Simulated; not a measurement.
# AgSbLi2, PBEsol: a self-consistent calculation at fixed positions

Program: an electronic-structure code (development build), plane waves with its own PAW datasets. The cell is disordered. It was generated, and needn't be a real material.

## Input

Lengths are in Å, energies in eV and positions fractional. Keys for the starting density, mixing and convergence are left out.

```yaml
crystal:
  lattice:
    - [3.66853, 0.646173, -0.231348]
    - [1.120777, 4.103138, -0.082254]
    - [-0.176734, 0.119068, 5.064119]
  atoms:
    - { symbol: Ag, position: [0.865551, 0.636391, 0.807642] }
    - { symbol: Sb, position: [0.560534, 0.326487, 0.119208] }
    - { symbol: Li, position: [0.903932, 0.710958, 0.316625] }
    - { symbol: Li, position: [0.240186, 0.088783, 0.505589] }
kpoints:
  mp_grid: { grid: [5, 5, 4], shift: [0.0, 0.0, 0.0] }
magnetization:
  spin_polarized: false
scf:
  occupations: { method: methfessel_paxton, width: 0.2778 }
  lower_state_search: "off"
hamiltonian:
  pseudopotentials: { kind: paw }
  xc: pbesol
basis:
  ecutwfc: 420
```

## Result

- Free energy: -14336.3331 eV per cell, -3584.0833 eV per atom (its zero depends on the PAW datasets)
- Energy extrapolated to zero smearing: -14336.3334 eV per cell
- Valence electrons: 40
- k-points at the start of the run: 51
- Spin: not polarised

Electrons near each atom are the smooth valence density's integral over a sphere (radii in Å: Ag 1.40, Sb 1.40, Li 1.40). The spheres may overlap, only waves up to 11 Å⁻¹ are summed, and the values aren't ionic charges.

| Atom | Electrons |
|---|---|
| Ag 1 | 18.13 |
| Sb 2 | 13.23 |
| Li 3 | 3.21 |
| Li 4 | 2.74 |

Long-wave Fourier components of the smooth valence density, as the integral over the cell of the density times exp(-iG·r), in electrons:

| h k l | d, Å | Re | Im |
|---|---|---|---|
| 0 0 1 | 5.043 | 11.3 | 4.78 |
| 0 1 0 | 3.844 | -13.2 | 2.61 |
| 1 0 0 | 3.358 | 1.75 | 13.0 |
| 1 1 0 | 3.334 | -8.60 | 6.06 |
| 0 1 1 | 3.114 | -20.4 | -6.78 |
| 0 1 -1 | 3.004 | 5.33 | 2.36 |
| 1 0 -1 | 2.932 | 1.76 | -4.82 |
| 1 1 -1 | 2.870 | -2.98 | 19.7 |
| 1 1 1 | 2.700 | 6.29 | -8.86 |
| 1 0 1 | 2.675 | -8.41 | 17.4 |
| 0 0 2 | 2.522 | -7.12 | 0.79 |
| 0 1 2 | 2.146 | -5.50 | -8.74 |
| 1 0 -2 | 2.120 | -2.75 | -17.6 |
| 1 -1 0 | 2.119 | 3.19 | -17.7 |

This state isn't known to be the ground state.
